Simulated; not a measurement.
# Rh2Sb4, HSE06: a self-consistent calculation at fixed positions

Program: an electronic-structure code (development build), plane waves with its own PAW datasets. The cell is a crystal's, with a point defect. It was generated, and needn't be a real material.

## Input

Lengths are in Å, energies in eV and positions fractional. Keys for the starting density, mixing and convergence are left out.

```yaml
crystal:
  lattice:
    - [5.649397, -0.007603, 0.026493]
    - [-0.008754, 6.499836, -0.037401]
    - [0.014864, -0.018226, 3.12044]
  atoms:
    - { symbol: Rh, position: [0.035249, 0.980444, 0.019447] }
    - { symbol: Sb, position: [0.49294, 0.498291, 0.480618] }
    - { symbol: Sb, position: [0.154873, 0.382697, 0.010931] }
    - { symbol: Sb, position: [0.849217, 0.624759, 0.002683] }
    - { symbol: Sb, position: [0.638918, 0.122878, 0.494361] }
    - { symbol: Rh, position: [0.332555, 0.876603, 0.482193] }
kpoints:
  mp_grid: { grid: [2, 2, 4], shift: [0, 0, 0] }
magnetization:
  spin_polarized: false
scf:
  occupations: { method: gaussian, width: 0.1342 }
hamiltonian:
  pseudopotentials: { kind: paw }
  xc: hse06
basis:
  ecutwfc: 420
```

## Result

The hybrid ran on the mesh above. Its free energy and density were then corrected to a 3×3×6 mesh, by adding the change that a PBE run showed between the two meshes.

- Free energy: -38758.0956 eV per cell, -6459.6826 eV per atom (its zero depends on the PAW datasets)
- Valence electrons: 94
- k-points at the start of the run: 12
- Spin: not polarised

Electrons near each atom are the smooth valence density's integral over a sphere (radii in Å: Rh 1.40, Sb 1.40). The spheres may overlap, only waves up to 11 Å⁻¹ are summed, and the values aren't ionic charges.

| Atom | Electrons |
|---|---|
| Rh 1 | 16.55 |
| Sb 2 | 13.72 |
| Sb 3 | 13.69 |
| Sb 4 | 13.64 |
| Sb 5 | 13.37 |
| Rh 6 | 16.65 |

Long-wave Fourier components of the smooth valence density, as its integral over the cell times exp(-iG·r), in electrons:

| h k l | d, Å | Re | Im |
|---|---|---|---|
| 0 1 0 | 6.500 | 3.51 | 3.79 |
| 1 0 0 | 5.649 | 0.89 | -7.25 |
| 1 -1 0 | 4.269 | 3.14 | -6.63 |
| 1 1 0 | 4.258 | 6.74 | -1.78 |
| 0 2 0 | 3.250 | 22.0 | 4.95 |
| 0 0 1 | 3.120 | 0.05 | -4.81 |
| 0 1 -1 | 2.826 | -7.53 | 1.13 |
| 2 0 0 | 2.825 | 5.23 | -2.87 |
| 1 -2 0 | 2.820 | -28.1 | -5.56 |
| 1 2 0 | 2.814 | 31.0 | -0.87 |
| 0 1 1 | 2.800 | -6.60 | -0.28 |
| 1 0 1 | 2.742 | 35.9 | 0.51 |
| 1 0 -1 | 2.720 | 38.4 | 0.19 |
| 2 -1 0 | 2.593 | 20.9 | -2.98 |

This state isn't known to be the ground state.
